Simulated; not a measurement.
# Cr2O4H2, PBE: a self-consistent calculation at fixed positions

Program: an electronic-structure code (development build), plane waves with its own PAW datasets. The cell is strained, with displaced atoms. It was generated, and needn't be a real material.

## Input

Lengths are in Å, energies in eV and positions fractional. Keys for the starting density, mixing and convergence are left out.

```yaml
crystal:
  lattice:
    - [4.91765, 0.031363, -0.047849]
    - [0.027718, 4.383254, 0.051474]
    - [-0.029096, 0.035417, 3.050454]
  atoms:
    - { symbol: Cr, position: [0.003679, 0.258492, 0.014691] }
    - { symbol: Cr, position: [0.49333, 0.75695, 0.508116] }
    - { symbol: O, position: [0.370209, 0.488618, 0.061503] }
    - { symbol: O, position: [0.876813, 0.533148, 0.495747] }
    - { symbol: O, position: [0.68318, 0.000249, 0.005171] }
    - { symbol: O, position: [0.167973, 0.004948, 0.484782] }
    - { symbol: H, position: [0.519164, 0.217005, 0.005547] }
    - { symbol: H, position: [0.025327, 0.811495, 0.504482] }
kpoints:
  mp_grid: { grid: [4, 4, 6], shift: [0.0, 0.0, 0.0] }
magnetization:
  spin_polarized: false
scf:
  occupations: { method: fermi_dirac }
  lower_state_search: "off"
hamiltonian:
  pseudopotentials: { kind: paw }
  xc: pbe
basis:
  ecutwfc: 420
```

## Result

- Free energy: -9056.3527 eV per cell, -1132.0441 eV per atom (its zero depends on the PAW datasets)
- Energy extrapolated to zero smearing: -9056.1864 eV per cell
- Valence electrons: 54
- k-points at the start of the run: 52
- Spin: not polarised

Electrons near each atom are the smooth valence density's integral over a sphere (radii in Å: Cr 1.40, O 0.95, H 0.66). The spheres may overlap, only waves up to 11 Å⁻¹ are summed, and the values aren't ionic charges.

| Atom | Electrons |
|---|---|
| Cr 1 | 13.85 |
| Cr 2 | 13.84 |
| O 3 | 5.68 |
| O 4 | 5.66 |
| O 5 | 5.73 |
| O 6 | 5.84 |
| H 7 | 0.67 |
| H 8 | 0.82 |

Long-wave Fourier components of the smooth valence density, as the integral over the cell of the density times exp(-iG·r), in electrons:

| h k l | d, Å | Re | Im |
|---|---|---|---|
| 1 0 0 | 4.917 | 0.63 | -0.68 |
| 0 1 0 | 4.382 | 0.34 | 0.51 |
| 1 1 0 | 3.293 | -1.24 | -17.3 |
| 1 -1 0 | 3.250 | 0.15 | 17.9 |
| 0 0 1 | 3.049 | -0.36 | -2.82 |
| 1 0 -1 | 2.614 | 8.16 | 2.28 |
| 1 0 1 | 2.569 | 5.61 | 1.55 |
| 0 1 1 | 2.531 | -1.95 | -17.1 |
| 0 1 -1 | 2.476 | 0.64 | -19.0 |
| 2 0 0 | 2.458 | 12.2 | 1.56 |
| 1 -1 -1 | 2.258 | 0.35 | 12.3 |
| 1 1 1 | 2.243 | 1.61 | 9.86 |
| 1 1 -1 | 2.232 | 0.69 | 11.4 |
| 0 2 0 | 2.191 | -1.81 | 0.41 |

This state isn't known to be the ground state. Spin polarisation was switched off, and a magnetic state may lie much lower.
